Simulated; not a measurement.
# Ca4Cd2As4, a composed functional: a self-consistent calculation at fixed positions

Program: an electronic-structure code (development build), plane waves with its own PAW datasets. The cell matches entry 4326002 of the Crystallography Open Database, at 0.987 times its volume per atom.

## Input

Lengths are in Å, energies in eV and positions fractional. Keys for the starting density, mixing and convergence are left out.

```yaml
crystal:
  lattice:
    - [4.296944, 0.0, 0.0]
    - [2.148472, -8.21614, 0.0]
    - [0.0, 0.0, -7.109774]
  atoms:
    - { symbol: Ca, position: [0.30024, 0.39952, 0.4339] }
    - { symbol: Ca, position: [0.69976, 0.60048, 0.9339] }
    - { symbol: Ca, position: [0.46813, 0.06374, 0.77097] }
    - { symbol: Ca, position: [0.53187, 0.93626, 0.27097] }
    - { symbol: Cd, position: [0.09918, 0.80164, 0.60716] }
    - { symbol: Cd, position: [0.90082, 0.19836, 0.10716] }
    - { symbol: As, position: [0.06407, 0.87186, 0.98353] }
    - { symbol: As, position: [0.93593, 0.12814, 0.48353] }
    - { symbol: As, position: [0.32003, 0.35994, 0.99999] }
    - { symbol: As, position: [0.67997, 0.64006, 0.49999] }
kpoints:
  mp_grid: { grid: [3, 1, 2], shift: [0, 0, 0] }
magnetization:
  spin_polarized: false
scf:
  occupations: { method: fermi_dirac }
hamiltonian:
  pseudopotentials: { kind: paw }
  xc:
    exchange: pbe
    correlation: pbe
    exx: { coeff: 0.122, omega: 0.222 }
basis:
  ecutwfc: 420
```

## Result

The hybrid ran on the mesh above. Its free energy and density were then corrected to a 4×3×3 mesh, by adding the change that a PBE run showed between the two meshes.

- Free energy: -43217.9825 eV per cell, -4321.7983 eV per atom (its zero depends on the PAW datasets)
- Valence electrons: 140
- k-points at the start of the run: 4
- Spin: not polarised

Electrons near each atom are the smooth valence density's integral over a sphere (radii in Å: Ca 1.40, Cd 1.40, As 1.40). The spheres may overlap, only waves up to 11 Å⁻¹ are summed, and the values aren't ionic charges.

| Atom | Electrons |
|---|---|
| Ca 1 | 8.38 |
| Ca 2 | 8.38 |
| Ca 3 | 8.47 |
| Ca 4 | 8.47 |
| Cd 5 | 18.85 |
| Cd 6 | 18.85 |
| As 7 | 14.14 |
| As 8 | 14.14 |
| As 9 | 14.17 |
| As 10 | 14.17 |

Long-wave Fourier components of the smooth valence density, as the integral over the cell of the density times exp(-iG·r), in electrons:

| h k l | d, Å | Re | Im |
|---|---|---|---|
| 0 1 0 | 8.216 | 15.6 | 0.00 |
| 0 1 1 | 5.376 | -20.1 | -19.4 |
| 0 1 -1 | 5.376 | 20.1 | -19.4 |
| 1 0 0 | 4.157 | 19.8 | 0.00 |
| 1 1 0 | 4.157 | 19.8 | 0.00 |
| 0 2 0 | 4.108 | -16.9 | 0.00 |
| 1 0 1 | 3.589 | 9.36 | -4.88 |
| 1 0 -1 | 3.589 | -9.36 | -4.88 |
| 1 1 1 | 3.589 | -9.35 | 4.88 |
| 1 1 -1 | 3.589 | 9.35 | 4.88 |
| 0 2 1 | 3.557 | 0.41 | 18.1 |
| 0 2 -1 | 3.557 | -0.41 | 18.1 |
| 0 0 2 | 3.555 | 47.3 | -11.7 |
| 1 2 0 | 3.381 | 20.1 | 0.00 |

This state isn't known to be the ground state.
